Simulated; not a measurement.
# Cr2F4, PBEsol +U with spin-orbit coupling: a self-consistent calculation at fixed positions

Program: an electronic-structure code (development build), plane waves with its own PAW datasets. The cell is a known structure type with other elements put in, at an estimated volume. It was generated, and needn't be a real material.

## Input

Lengths are in Å, energies in eV and positions fractional. Keys for the starting density, mixing and convergence are left out.

```yaml
crystal:
  lattice:
    - [4.571176, 0.0, 0.0]
    - [0.0, 4.571176, 0.0]
    - [0.0, 0.0, 3.04541]
  atoms:
    - { symbol: Cr, position: [0.0, 0.0, 0.0], spin: 3, spin_axis: [1.0, 0.0, 0.0] }
    - { symbol: Cr, position: [0.5, 0.5, 0.5], spin: 3, spin_axis: [1.0, 0.0, 0.0] }
    - { symbol: F, position: [0.303, 0.303, 0.0] }
    - { symbol: F, position: [0.197, 0.803, 0.5] }
    - { symbol: F, position: [0.697, 0.697, 0.0] }
    - { symbol: F, position: [0.803, 0.197, 0.5] }
kpoints:
  mp_grid: { grid: [4, 4, 6], shift: [0.5, 0.5, 0.0] }
magnetization:
  noncollinear: true
  spin_orbit: true
scf:
  occupations: { method: gaussian, width: 0.045 }
hamiltonian:
  pseudopotentials: { kind: paw_fr }
  xc: pbesol
  hubbard:
    projectors: all-electron-ortho-atomic
    sites: [{ species: Cr, l: d, u_eff: 3.36 }]
basis:
  ecutwfc: 420
```

## Result

- Free energy: -9898.4095 eV per cell, -1649.7349 eV per atom (its zero depends on the PAW datasets)
- Energy extrapolated to zero smearing: -9898.4095 eV per cell
- Valence electrons: 56
- k-points at the start of the run: 16
- Spin: spinor wavefunctions
- Total spin moment of the cell: about (8.0, 0.0, 0.0) μB

Electrons near each atom are the smooth valence density's integral over a sphere (radii in Å: Cr 1.40, F 0.96). The spheres may overlap, only waves up to 11 Å⁻¹ are summed, and the values aren't ionic charges. The spin moments are the program's own, under a smooth weight round each atom that overlaps its neighbours', so an atom can show some of a neighbour's spin and they needn't add up to the total.

| Atom | Electrons | Spin moment (x, y, z), μB |
|---|---|---|
| Cr 1 | 13.96 | 3.39, -0.06, 0.00 |
| Cr 2 | 13.96 | 3.39, 0.06, 0.00 |
| F 3 | 6.81 | 0.58, 0.00, 0.00 |
| F 4 | 6.81 | 0.58, 0.00, 0.00 |
| F 5 | 6.81 | 0.58, 0.00, 0.00 |
| F 6 | 6.81 | 0.58, 0.00, 0.00 |

Eigenvalues of the Hubbard occupation matrices (spin and orbital together):

- Cr 1 3d: 0.04 0.04 0.05 0.10 0.12 0.20 0.97 0.99 0.99 0.99
- Cr 2 3d: 0.04 0.04 0.05 0.10 0.12 0.20 0.97 0.99 0.99 0.99

Long-wave Fourier components of the smooth valence density, as the integral over the cell of the density times exp(-iG·r), in electrons:

| h k l | d, Å | Re | Im |
|---|---|---|---|
| 1 1 0 | 3.232 | 22.0 | 0.00 |
| 1 -1 0 | 3.232 | 22.0 | 0.00 |
| 0 1 1 | 2.534 | 10.3 | 0.00 |
| 0 1 -1 | 2.534 | 10.3 | 0.00 |
| 1 0 1 | 2.534 | 10.3 | 0.00 |
| 1 0 -1 | 2.534 | 10.3 | 0.00 |
| 0 2 0 | 2.286 | 1.15 | 0.00 |
| 2 0 0 | 2.286 | 1.15 | 0.00 |
| 1 1 1 | 2.217 | -15.8 | 0.00 |
| 1 1 -1 | 2.217 | -15.8 | 0.00 |
| 1 -1 1 | 2.217 | 15.8 | 0.00 |
| 1 -1 -1 | 2.217 | 15.8 | 0.00 |
| 1 2 0 | 2.044 | 9.67 | 0.00 |
| 1 -2 0 | 2.044 | -9.67 | 0.00 |

This state isn't known to be the ground state.
